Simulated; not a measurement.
# Au6S6, PBE with spin-orbit coupling: a self-consistent calculation at fixed positions

Program: an electronic-structure code (development build), plane waves with its own PAW datasets. The cell is a known structure type with other elements put in, at an estimated volume. It was generated, and needn't be a real material.

## Input

Lengths are in Å, energies in eV and positions fractional. Keys for the starting density, mixing and convergence are left out.

```yaml
crystal:
  lattice:
    - [4.03701, 0.0, 0.0]
    - [-2.018505, 3.496154, 0.0]
    - [0.0, 0.0, 17.445562]
  atoms:
    - { symbol: Au, position: [0.3333, 0.6667, 0.75] }
    - { symbol: Au, position: [0.6666, 0.3333, 0.25] }
    - { symbol: Au, position: [0.3333, 0.6667, 0.093] }
    - { symbol: Au, position: [0.6666, 0.3333, 0.593] }
    - { symbol: Au, position: [0.3333, 0.6667, 0.407] }
    - { symbol: Au, position: [0.6667, 0.3334, 0.907] }
    - { symbol: S, position: [0.0, 0.0, 0.126] }
    - { symbol: S, position: [0.0, 0.0, 0.626] }
    - { symbol: S, position: [0.0, 0.0, 0.374] }
    - { symbol: S, position: [0.0, 0.0, 0.874] }
    - { symbol: S, position: [0.0, 0.0, 0.0] }
    - { symbol: S, position: [0.0, 0.0, 0.5] }
kpoints:
  mp_grid: { grid: [5, 5, 1], shift: [0.0, 0.0, 0.5] }
magnetization:
  noncollinear: true
  spin_orbit: true
scf:
  occupations: { method: methfessel_paxton, width: 0.0227 }
hamiltonian:
  pseudopotentials: { kind: paw_fr }
  xc: pbe
basis:
  ecutwfc: 420
```

## Result

- Free energy: -84523.8327 eV per cell, -7043.6527 eV per atom (its zero depends on the PAW datasets)
- Energy extrapolated to zero smearing: -84523.8319 eV per cell
- Valence electrons: 150
- k-points at the start of the run: 13
- Spin: spinor wavefunctions, with every site's spin moment under 0.01 μB

Electrons near each atom are the smooth valence density's integral over a sphere (radii in Å: Au 1.40, S 1.32). The spheres may overlap, only waves up to 11 Å⁻¹ are summed, and the values aren't ionic charges.

| Atom | Electrons |
|---|---|
| Au 1 | 17.53 |
| Au 2 | 17.53 |
| Au 3 | 17.93 |
| Au 4 | 17.93 |
| Au 5 | 17.93 |
| Au 6 | 17.93 |
| S 7 | 5.52 |
| S 8 | 5.52 |
| S 9 | 5.52 |
| S 10 | 5.52 |
| S 11 | 5.45 |
| S 12 | 5.44 |

Long-wave Fourier components of the smooth valence density, as its integral over the cell times exp(-iG·r), in electrons:

| h k l | d, Å | Re | Im |
|---|---|---|---|
| 0 0 2 | 8.723 | 2.67 | 0.00 |
| 0 0 4 | 4.361 | -19.2 | 0.00 |
| 0 1 0 | 3.496 | -20.4 | 0.00 |
| 1 0 0 | 3.496 | -20.4 | -0.01 |
| 1 -1 0 | 3.496 | -20.4 | -0.01 |
| 0 1 1 | 3.428 | 2.28 | 0.00 |
| 0 1 -1 | 3.428 | -2.30 | 0.01 |
| 1 0 1 | 3.428 | -2.29 | 0.01 |
| 1 0 -1 | 3.428 | 2.30 | 0.00 |
| 1 -1 1 | 3.428 | 2.29 | 0.00 |
| 1 -1 -1 | 3.428 | -2.29 | 0.00 |
| 0 1 2 | 3.245 | 8.34 | 0.00 |
| 0 1 -2 | 3.245 | 8.34 | 0.01 |
| 1 0 2 | 3.245 | 8.34 | 0.01 |

This state isn't known to be the ground state.
